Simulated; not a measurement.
# AgAsSe2, r2SCAN: a self-consistent calculation at fixed positions

Program: an electronic-structure code (development build), plane waves with its own PAW datasets. The cell is strained, with displaced atoms. It was generated, and needn't be a real material.

## Input

Lengths are in Å, energies in eV and positions fractional. Keys for the starting density, mixing and convergence are left out.

```yaml
crystal:
  lattice:
    - [3.964195, 0.030055, 0.035347]
    - [-1.956069, 3.286811, -0.005841]
    - [-1.912099, 1.109286, 6.628353]
  atoms:
    - { symbol: Ag, position: [0.491859, 0.487476, 0.504053] }
    - { symbol: As, position: [0.958013, 0.992405, 0.004212] }
    - { symbol: Se, position: [0.268407, 0.749864, 0.781909] }
    - { symbol: Se, position: [0.733387, 0.245343, 0.234695] }
kpoints:
  mp_grid: { grid: [5, 6, 3], shift: [0.0, 0.0, 0.5] }
magnetization:
  spin_polarized: false
scf:
  occupations: { method: fermi_dirac }
  lower_state_search: "off"
hamiltonian:
  pseudopotentials: { kind: paw }
  xc: r2scan
basis:
  ecutwfc: 500
```

## Result

- Free energy: -23425.0114 eV per cell, -5856.2528 eV per atom (its zero depends on the PAW datasets)
- Energy extrapolated to zero smearing: -23425.0027 eV per cell
- Valence electrons: 66
- k-points at the start of the run: 46
- Spin: not polarised

Electrons near each atom are the smooth valence density's integral over a sphere (radii in Å: Ag 1.40, As 1.40, Se 1.40). The spheres may overlap, only waves up to 11 Å⁻¹ are summed, and the values aren't ionic charges.

| Atom | Electrons |
|---|---|
| Ag 1 | 17.90 |
| As 2 | 13.78 |
| Se 3 | 15.02 |
| Se 4 | 15.02 |

Long-wave Fourier components of the smooth valence density, as the integral over the cell of the density times exp(-iG·r), in electrons:

| h k l | d, Å | Re | Im |
|---|---|---|---|
| 0 0 1 | 6.641 | 0.54 | -0.15 |
| 1 0 0 | 3.383 | -5.91 | 2.03 |
| 1 -1 -1 | 3.321 | -4.47 | 2.47 |
| 0 0 2 | 3.321 | 2.05 | 1.05 |
| 0 1 0 | 3.253 | -2.56 | -0.56 |
| 1 0 -1 | 3.217 | 0.49 | 2.93 |
| 1 -1 0 | 3.208 | 0.78 | 2.32 |
| 0 1 1 | 3.140 | 1.20 | 1.73 |
| 1 0 1 | 2.846 | 41.8 | 1.37 |
| 1 -1 -2 | 2.779 | 41.2 | 4.45 |
| 0 1 -1 | 2.743 | 41.3 | 3.28 |
| 1 -1 1 | 2.591 | -7.16 | 2.63 |
| 1 0 -2 | 2.572 | -6.24 | 1.27 |
| 0 1 2 | 2.551 | -8.13 | 0.17 |

This state isn't known to be the ground state.
